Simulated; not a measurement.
# Cr2Cl4, r2SCAN +U: a self-consistent calculation at fixed positions

Program: an electronic-structure code (development build), plane waves with its own PAW datasets. The cell is a known structure type with other elements put in, at an estimated volume. It was generated, and needn't be a real material.

## Input

Lengths are in Å, energies in eV and positions fractional. Keys for the starting density, mixing and convergence are left out.

```yaml
crystal:
  lattice:
    - [5.86898986, 0.0, 0.0]
    - [0.0, 5.86898986, 0.0]
    - [0.0, 0.0, 3.85799033]
  atoms:
    - { symbol: Cr, position: [0.0, 0.0, 0.0], spin: 4.0 }
    - { symbol: Cr, position: [0.5, 0.5, 0.5], spin: 4.0 }
    - { symbol: Cl, position: [0.304, 0.304, 0.0] }
    - { symbol: Cl, position: [0.696, 0.696, 0.0] }
    - { symbol: Cl, position: [0.804, 0.196, 0.5] }
    - { symbol: Cl, position: [0.196, 0.804, 0.5] }
kpoints:
  mp_grid: { grid: [3, 3, 5], shift: [0.5, 0.5, 0.5] }
magnetization:
  spin_polarized: true
scf:
  occupations: { method: fermi_dirac, width: 0.0595 }
hamiltonian:
  pseudopotentials: { kind: paw }
  xc: r2scan
  hubbard:
    projectors: all-electron-ortho-atomic
    sites: [{ species: Cr, l: d, u_eff: 4.59 }]
basis:
  ecutwfc: 500
```

## Result

- Free energy: -11104.8814 eV per cell, -1850.8136 eV per atom (its zero depends on the PAW datasets)
- Energy extrapolated to zero smearing: -11104.8814 eV per cell
- Valence electrons: 56
- k-points at the start of the run: 9
- Spin: collinear
- Total spin moment of the cell: about 8.0 μB

Electrons near each atom are the smooth valence density's integral over a sphere (radii in Å: Cr 1.40, Cl 1.28). The spheres may overlap, only waves up to 11 Å⁻¹ are summed, and the values aren't ionic charges. The spin moments are the program's own, from other spheres that don't overlap.

| Atom | Electrons | Spin moment, μB |
|---|---|---|
| Cr 1 | 12.81 | 3.58 |
| Cr 2 | 12.81 | 3.58 |
| Cl 3 | 6.31 | -0.01 |
| Cl 4 | 6.31 | -0.01 |
| Cl 5 | 6.31 | -0.01 |
| Cl 6 | 6.31 | -0.01 |

Long-wave Fourier components of the smooth valence density, as the integral over the cell of the density times exp(-iG·r), in electrons:

| h k l | d, Å | Re | Im |
|---|---|---|---|
| 1 1 0 | 4.150 | 23.8 | 0.00 |
| 1 -1 0 | 4.150 | 23.8 | 0.00 |
| 0 1 1 | 3.224 | 14.2 | 0.00 |
| 0 1 -1 | 3.224 | 14.2 | 0.00 |
| 1 0 1 | 3.224 | 14.2 | 0.00 |
| 1 0 -1 | 3.224 | 14.2 | 0.00 |
| 0 2 0 | 2.934 | 7.83 | 0.00 |
| 2 0 0 | 2.934 | 7.83 | 0.00 |
| 1 1 1 | 2.826 | -11.4 | 0.00 |
| 1 1 -1 | 2.826 | -11.4 | 0.00 |
| 1 -1 1 | 2.826 | 11.4 | 0.00 |
| 1 -1 -1 | 2.826 | 11.4 | 0.00 |
| 1 2 0 | 2.625 | 6.85 | 0.00 |
| 1 -2 0 | 2.625 | -6.85 | 0.00 |

This state isn't known to be the ground state.
